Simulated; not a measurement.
# Tb2Mn2Si2, PBE +U: a self-consistent calculation at fixed positions

Program: an electronic-structure code (development build), plane waves with its own PAW datasets. The cell matches entry 1540847 of the Crystallography Open Database, at 1.046 times its volume per atom.

## Input

Lengths are in Å, energies in eV and positions fractional. Keys for the starting density, mixing and convergence are left out.

```yaml
crystal:
  lattice:
    - [4.06702275, 0.0, 0.0]
    - [0.0, 4.06702275, 0.0]
    - [0.0, 0.0, 7.23883361]
  atoms:
    - { symbol: Tb, position: [0.0, 0.5, 0.666], spin: 6.0 }
    - { symbol: Tb, position: [0.5, 0.0, 0.334], spin: 6.0 }
    - { symbol: Mn, position: [0.0, 0.0, 0.0], spin: 4.5 }
    - { symbol: Mn, position: [0.5, 0.5, 0.0], spin: 4.5 }
    - { symbol: Si, position: [0.0, 0.5, 0.216] }
    - { symbol: Si, position: [0.5, 0.0, 0.784] }
kpoints:
  mp_grid: { grid: [5, 5, 3], shift: [0.0, 0.0, 0.0] }
magnetization:
  spin_polarized: true
scf:
  occupations: { method: methfessel_paxton, width: 0.2067 }
hamiltonian:
  pseudopotentials: { kind: paw }
  xc: pbe
  hubbard:
    projectors: all-electron-ortho-atomic
    sites:
      - { species: Mn, l: d, u: 6.89, j: 0.47 }
      - { species: Tb, l: f, u: 4.82, j: 0.41 }
basis:
  ecutwfc: 420
```

## Result

- Free energy: -28954.0107 eV per cell, -4825.6684 eV per atom (its zero depends on the PAW datasets)
- Energy extrapolated to zero smearing: -28954.0117 eV per cell
- Valence electrons: 76
- k-points at the start of the run: 38 (the crystal's symmetry wasn't imposed)
- Spin: collinear
- Total spin moment of the cell: about 13.6 μB

Electrons near each atom are the smooth valence density's integral over a sphere (radii in Å: Tb 1.40, Mn 1.40, Si 1.40). The spheres may overlap, only waves up to 11 Å⁻¹ are summed, and the values aren't ionic charges. The spin moments are the program's own, from other spheres that don't overlap.

| Atom | Electrons | Spin moment, μB |
|---|---|---|
| Tb 1 | 16.74 | 6.27 |
| Tb 2 | 16.74 | 6.27 |
| Mn 3 | 14.31 | -4.24 |
| Mn 4 | 14.29 | 4.30 |
| Si 5 | 3.55 | -0.04 |
| Si 6 | 3.55 | -0.04 |

Long-wave Fourier components of the smooth valence density, as its integral over the cell times exp(-iG·r), in electrons:

| h k l | d, Å | Re | Im |
|---|---|---|---|
| 0 0 1 | 7.239 | 11.9 | 0.00 |
| 0 0 2 | 3.619 | 6.56 | 0.00 |
| 0 1 1 | 3.546 | 0.04 | -19.0 |
| 0 1 -1 | 3.546 | 0.04 | 19.0 |
| 1 0 1 | 3.546 | 0.04 | 19.0 |
| 1 0 -1 | 3.546 | 0.04 | -19.0 |
| 1 1 0 | 2.876 | -3.97 | 0.00 |
| 1 -1 0 | 2.876 | -3.97 | 0.00 |
| 0 1 2 | 2.704 | -0.01 | 18.9 |
| 0 1 -2 | 2.704 | -0.01 | -18.9 |
| 1 0 2 | 2.704 | -0.01 | -18.9 |
| 1 0 -2 | 2.704 | -0.01 | 18.9 |
| 1 1 1 | 2.673 | 29.3 | 0.00 |
| 1 1 -1 | 2.673 | 29.3 | 0.00 |

This state isn't known to be the ground state. An open f shell has many self-consistent states, and a run often ends in a higher one.
